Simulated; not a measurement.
# Pt2CdBe2, a composed functional: a self-consistent calculation at fixed positions

Program: an electronic-structure code (development build), plane waves with its own PAW datasets. The cell is a known structure type with other elements put in, at an estimated volume. It was generated, and needn't be a real material.

## Input

Lengths are in Å, energies in eV and positions fractional. Keys for the starting density, mixing and convergence are left out.

```yaml
crystal:
  lattice:
    - [-1.929251, 2.51125, 3.887358]
    - [3.858502, 0.0, 0.0]
    - [1.929251, 2.51125, -3.887358]
  atoms:
    - { symbol: Pt, position: [0.73034, 0.5, 0.73034] }
    - { symbol: Pt, position: [0.26966, 0.5, 0.26966] }
    - { symbol: Cd, position: [0.0, 0.0, 0.0] }
    - { symbol: Be, position: [0.69995, 0.19995, 0.30005] }
    - { symbol: Be, position: [0.30005, 0.80005, 0.69995] }
kpoints:
  mp_grid: { grid: [4, 5, 4], shift: [0.5, 0.5, 0.5] }
magnetization:
  spin_polarized: false
scf:
  occupations: { method: fermi_dirac }
  lower_state_search: "off"
hamiltonian:
  pseudopotentials: { kind: paw }
  xc: { exchange: b88, correlation: lyp }
basis:
  ecutwfc: 420
```

## Result

- Free energy: -33550.6877 eV per cell, -6710.1375 eV per atom (its zero depends on the PAW datasets)
- Energy extrapolated to zero smearing: -33550.6572 eV per cell
- Valence electrons: 60
- k-points at the start of the run: 26
- Spin: not polarised

Electrons near each atom are the smooth valence density's integral over a sphere (radii in Å: Pt 1.40, Cd 1.40, Be 1.31). The spheres may overlap, only waves up to 11 Å⁻¹ are summed, and the values aren't ionic charges.

| Atom | Electrons |
|---|---|
| Pt 1 | 17.53 |
| Pt 2 | 17.53 |
| Cd 3 | 19.69 |
| Be 4 | 1.47 |
| Be 5 | 1.47 |

Long-wave Fourier components of the smooth valence density, as its integral over the cell times exp(-iG·r), in electrons:

| h k l | d, Å | Re | Im |
|---|---|---|---|
| 0 0 1 | 4.219 | 12.1 | 0.00 |
| 1 0 0 | 4.219 | 12.1 | 0.00 |
| 1 0 -1 | 3.887 | 40.5 | 0.00 |
| 0 1 0 | 3.456 | -9.39 | 0.00 |
| 1 -1 -1 | 3.456 | -9.39 | 0.00 |
| 1 -1 0 | 3.060 | 15.3 | 0.00 |
| 0 1 1 | 3.060 | 15.3 | 0.00 |
| 1 0 1 | 2.511 | -5.20 | 0.00 |
| 0 1 -1 | 2.404 | 13.6 | 0.00 |
| 1 1 0 | 2.404 | 13.6 | 0.00 |
| 1 -1 -2 | 2.404 | 13.6 | 0.00 |
| 2 -1 -1 | 2.404 | 13.6 | 0.00 |
| 1 0 -2 | 2.303 | 9.02 | 0.00 |
| 2 0 -1 | 2.303 | 9.02 | 0.00 |

This state isn't known to be the ground state.
